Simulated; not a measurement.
# CsSbF6, r2SCAN: a self-consistent calculation at fixed positions

Program: an electronic-structure code (development build), plane waves with its own PAW datasets. The cell is strained, with displaced atoms. It was generated, and needn't be a real material.

## Input

Lengths are in Å, energies in eV and positions fractional. Keys for the starting density, mixing and convergence are left out.

```yaml
crystal:
  lattice:
    - [3.936488, 2.268747, 2.750485]
    - [-3.930481, 2.265933, 2.744197]
    - [0.000566, -4.530374, 2.743774]
  atoms:
    - { symbol: Cs, position: [0.463628, 0.495418, 0.493045] }
    - { symbol: Sb, position: [0.981565, 0.994728, 0.023332] }
    - { symbol: F, position: [0.175556, 0.292459, 0.936066] }
    - { symbol: F, position: [0.90496, 0.214856, 0.270364] }
    - { symbol: F, position: [0.274504, 0.920385, 0.230502] }
    - { symbol: F, position: [0.804923, 0.763712, 0.090698] }
    - { symbol: F, position: [0.074135, 0.817926, 0.748665] }
    - { symbol: F, position: [0.702527, 0.099304, 0.838689] }
kpoints:
  mp_grid: { grid: [4, 4, 4], shift: [0.5, 0.5, 0.0] }
magnetization:
  spin_polarized: false
scf:
  occupations: { method: fermi_dirac, width: 0.0298 }
  lower_state_search: "off"
hamiltonian:
  pseudopotentials: { kind: paw }
  xc: r2scan
basis:
  ecutwfc: 500
```

## Result

- Free energy: -17045.3776 eV per cell, -2130.6722 eV per atom (its zero depends on the PAW datasets)
- Energy extrapolated to zero smearing: -17045.3776 eV per cell
- Valence electrons: 66
- k-points at the start of the run: 32
- Spin: not polarised

Electrons near each atom are the smooth valence density's integral over a sphere (radii in Å: Cs 1.40, Sb 1.40, F 0.96). The spheres may overlap, only waves up to 11 Å⁻¹ are summed, and the values aren't ionic charges.

| Atom | Electrons |
|---|---|
| Cs 1 | 6.68 |
| Sb 2 | 16.20 |
| F 3 | 6.78 |
| F 4 | 6.87 |
| F 5 | 6.78 |
| F 6 | 7.10 |
| F 7 | 6.85 |
| F 8 | 6.82 |

Long-wave Fourier components of the smooth valence density, as its integral over the cell times exp(-iG·r), in electrons:

| h k l | d, Å | Re | Im |
|---|---|---|---|
| 1 0 0 | 5.254 | 19.3 | 0.78 |
| 0 1 0 | 5.245 | 19.8 | -0.82 |
| 0 0 1 | 5.241 | 20.6 | -3.78 |
| 1 -1 0 | 3.933 | 14.0 | 2.76 |
| 1 0 -1 | 3.928 | 16.5 | 5.42 |
| 0 1 -1 | 3.926 | 16.7 | 1.39 |
| 1 0 1 | 3.526 | 16.3 | 2.28 |
| 1 1 0 | 3.525 | 15.0 | 3.42 |
| 0 1 1 | 3.522 | 15.6 | -2.72 |
| 1 -1 1 | 3.147 | 12.9 | 1.66 |
| 1 -1 -1 | 3.145 | 10.1 | 4.31 |
| 1 1 -1 | 3.143 | 12.0 | 5.01 |
| 1 1 1 | 2.746 | -16.8 | 3.15 |
| 2 0 0 | 2.627 | -1.54 | 1.25 |

This state isn't known to be the ground state.
